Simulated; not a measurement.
# Ni2O5Br2Ce3, r2SCAN: a self-consistent calculation at fixed positions

Program: an electronic-structure code (development build), plane waves with its own PAW datasets. The cell is a known structure type with other elements put in, at an estimated volume. It was generated, and needn't be a real material.

## Input

Lengths are in Å, energies in eV and positions fractional. Keys for the starting density, mixing and convergence are left out.

```yaml
crystal:
  lattice:
    - [0.0, 3.889872, 0.0]
    - [3.889872, 0.0, 0.0]
    - [1.944936, 1.944936, -12.304878]
  atoms:
    - { symbol: Ni, position: [0.92295, 0.92295, 0.1541] }
    - { symbol: Ni, position: [0.07705, 0.07705, 0.8459] }
    - { symbol: O, position: [0.0, 0.0, 0.0] }
    - { symbol: O, position: [0.41182, 0.91182, 0.17636] }
    - { symbol: O, position: [0.91182, 0.41182, 0.17636] }
    - { symbol: O, position: [0.58818, 0.08818, 0.82364] }
    - { symbol: O, position: [0.08818, 0.58818, 0.82364] }
    - { symbol: Br, position: [0.79525, 0.79525, 0.4095] }
    - { symbol: Br, position: [0.20475, 0.20475, 0.5905] }
    - { symbol: Ce, position: [0.5, 0.5, 0.0] }
    - { symbol: Ce, position: [0.34453, 0.34453, 0.31094] }
    - { symbol: Ce, position: [0.65547, 0.65547, 0.68906] }
kpoints:
  mp_grid: { grid: [5, 5, 2], shift: [0.0, 0.0, 0.0] }
magnetization:
  spin_polarized: false
scf:
  occupations: { method: fermi_dirac }
hamiltonian:
  pseudopotentials: { kind: paw }
  xc: r2scan
basis:
  ecutwfc: 500
```

## Result

- Free energy: -39900.4846 eV per cell, -3325.0404 eV per atom (its zero depends on the PAW datasets)
- Energy extrapolated to zero smearing: -39900.1009 eV per cell
- Valence electrons: 116
- k-points at the start of the run: 26 (the crystal's symmetry wasn't imposed)
- Spin: not polarised

Electrons near each atom are the smooth valence density's integral over a sphere (radii in Å: Ni 1.38, O 0.95, Br 1.40, Ce 1.40). The spheres may overlap, only waves up to 11 Å⁻¹ are summed, and the values aren't ionic charges.

| Atom | Electrons |
|---|---|
| Ni 1 | 18.37 |
| Ni 2 | 18.37 |
| O 3 | 5.70 |
| O 4 | 5.69 |
| O 5 | 5.69 |
| O 6 | 5.69 |
| O 7 | 5.69 |
| Br 8 | 6.27 |
| Br 9 | 6.27 |
| Ce 10 | 9.11 |
| Ce 11 | 9.30 |
| Ce 12 | 9.30 |

Long-wave Fourier components of the smooth valence density, as its integral over the cell times exp(-iG·r), in electrons:

| h k l | d, Å | Re | Im |
|---|---|---|---|
| 0 0 1 | 12.305 | 28.1 | 0.00 |
| 0 0 2 | 6.152 | -19.3 | 0.00 |
| 0 0 3 | 4.102 | -24.4 | 0.00 |
| 0 1 0 | 3.842 | 20.3 | 0.00 |
| 0 1 1 | 3.842 | 20.3 | 0.00 |
| 1 0 0 | 3.842 | 20.3 | 0.00 |
| 1 0 1 | 3.842 | 20.3 | 0.00 |
| 0 1 2 | 3.515 | 8.37 | 0.00 |
| 0 1 -1 | 3.515 | 8.37 | 0.00 |
| 1 0 2 | 3.515 | 8.36 | 0.00 |
| 1 0 -1 | 3.515 | 8.36 | 0.00 |
| 0 0 4 | 3.076 | -19.6 | 0.00 |
| 0 1 3 | 3.052 | -16.4 | 0.00 |
| 0 1 -2 | 3.052 | -16.4 | 0.00 |

This state isn't known to be the ground state.
